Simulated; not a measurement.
# Al4O8H4, r2SCAN: a self-consistent calculation at fixed positions

Program: an electronic-structure code (development build), plane waves with its own PAW datasets. The cell is a known structure type with other elements put in, at an estimated volume, with no exact symmetry. It was generated, and needn't be a real material.

## Input

Lengths are in Å, energies in eV and positions fractional. Keys for the starting density, mixing and convergence are left out.

```yaml
crystal:
  lattice:
    - [4.28253952, -0.11859487, 0.13148096]
    - [-0.25400346, 9.09197908, -0.04848776]
    - [0.08500711, -0.0146371, 2.79498353]
  atoms:
    - { symbol: Al, position: [0.046721, 0.854036, 0.734951] }
    - { symbol: Al, position: [0.952263, 0.141117, 0.244173] }
    - { symbol: Al, position: [0.552263, 0.644368, 0.247817] }
    - { symbol: Al, position: [0.458236, 0.355949, 0.748565] }
    - { symbol: O, position: [0.710286, 0.200897, 0.746892] }
    - { symbol: O, position: [0.285237, 0.801599, 0.238569] }
    - { symbol: O, position: [0.213253, 0.297571, 0.248372] }
    - { symbol: O, position: [0.78445, 0.699014, 0.770637] }
    - { symbol: O, position: [0.195455, 0.052722, 0.753519] }
    - { symbol: O, position: [0.799067, 0.943471, 0.256403] }
    - { symbol: O, position: [0.695642, 0.444353, 0.250302] }
    - { symbol: O, position: [0.304993, 0.554516, 0.753876] }
    - { symbol: H, position: [0.416402, 0.087922, 0.754491] }
    - { symbol: H, position: [0.595559, 0.911954, 0.254514] }
    - { symbol: H, position: [0.914168, 0.40962, 0.247923] }
    - { symbol: H, position: [0.08861, 0.587938, 0.743193] }
kpoints:
  mp_grid: { grid: [4, 2, 6], shift: [0.0, 0.0, 0.0] }
magnetization:
  spin_polarized: false
scf:
  occupations: { method: fermi_dirac }
  lower_state_search: "off"
hamiltonian:
  pseudopotentials: { kind: paw }
  xc: r2scan
basis:
  ecutwfc: 500
```

## Result

- Free energy: -6791.8690 eV per cell, -424.4918 eV per atom (its zero depends on the PAW datasets)
- Energy extrapolated to zero smearing: -6791.8690 eV per cell
- Valence electrons: 64
- k-points at the start of the run: 28
- Spin: not polarised

Electrons near each atom are the smooth valence density's integral over a sphere (radii in Å: Al 1.40, O 0.95, H 0.66). The spheres may overlap, only waves up to 11 Å⁻¹ are summed, and the values aren't ionic charges.

| Atom | Electrons |
|---|---|
| Al 1 | 4.59 |
| Al 2 | 4.49 |
| Al 3 | 4.56 |
| Al 4 | 4.52 |
| O 5 | 5.98 |
| O 6 | 5.98 |
| O 7 | 6.01 |
| O 8 | 6.05 |
| O 9 | 6.09 |
| O 10 | 6.15 |
| O 11 | 6.08 |
| O 12 | 6.07 |
| H 13 | 1.05 |
| H 14 | 1.27 |
| H 15 | 0.97 |
| H 16 | 1.00 |

Long-wave Fourier components of the smooth valence density, as the integral over the cell of the density times exp(-iG·r), in electrons:

| h k l | d, Å | Re | Im |
|---|---|---|---|
| 0 1 0 | 9.081 | 0.13 | 0.06 |
| 0 2 0 | 4.541 | -1.12 | 0.21 |
| 1 0 0 | 4.272 | -0.28 | 0.13 |
| 1 -1 0 | 3.950 | 5.55 | -0.25 |
| 1 1 0 | 3.786 | 5.25 | -0.08 |
| 1 -2 0 | 3.201 | 0.75 | -0.09 |
| 1 2 0 | 3.029 | -0.90 | -0.06 |
| 0 3 0 | 3.027 | 0.01 | 0.51 |
| 0 0 1 | 2.791 | 0.84 | -0.04 |
| 0 1 -1 | 2.674 | -0.22 | 0.90 |
| 0 1 1 | 2.662 | -0.31 | 0.62 |
| 1 -3 0 | 2.537 | 5.06 | 0.28 |
| 1 3 0 | 2.408 | 5.23 | 0.08 |
| 1 0 1 | 2.404 | 0.44 | -0.28 |

This state isn't known to be the ground state.
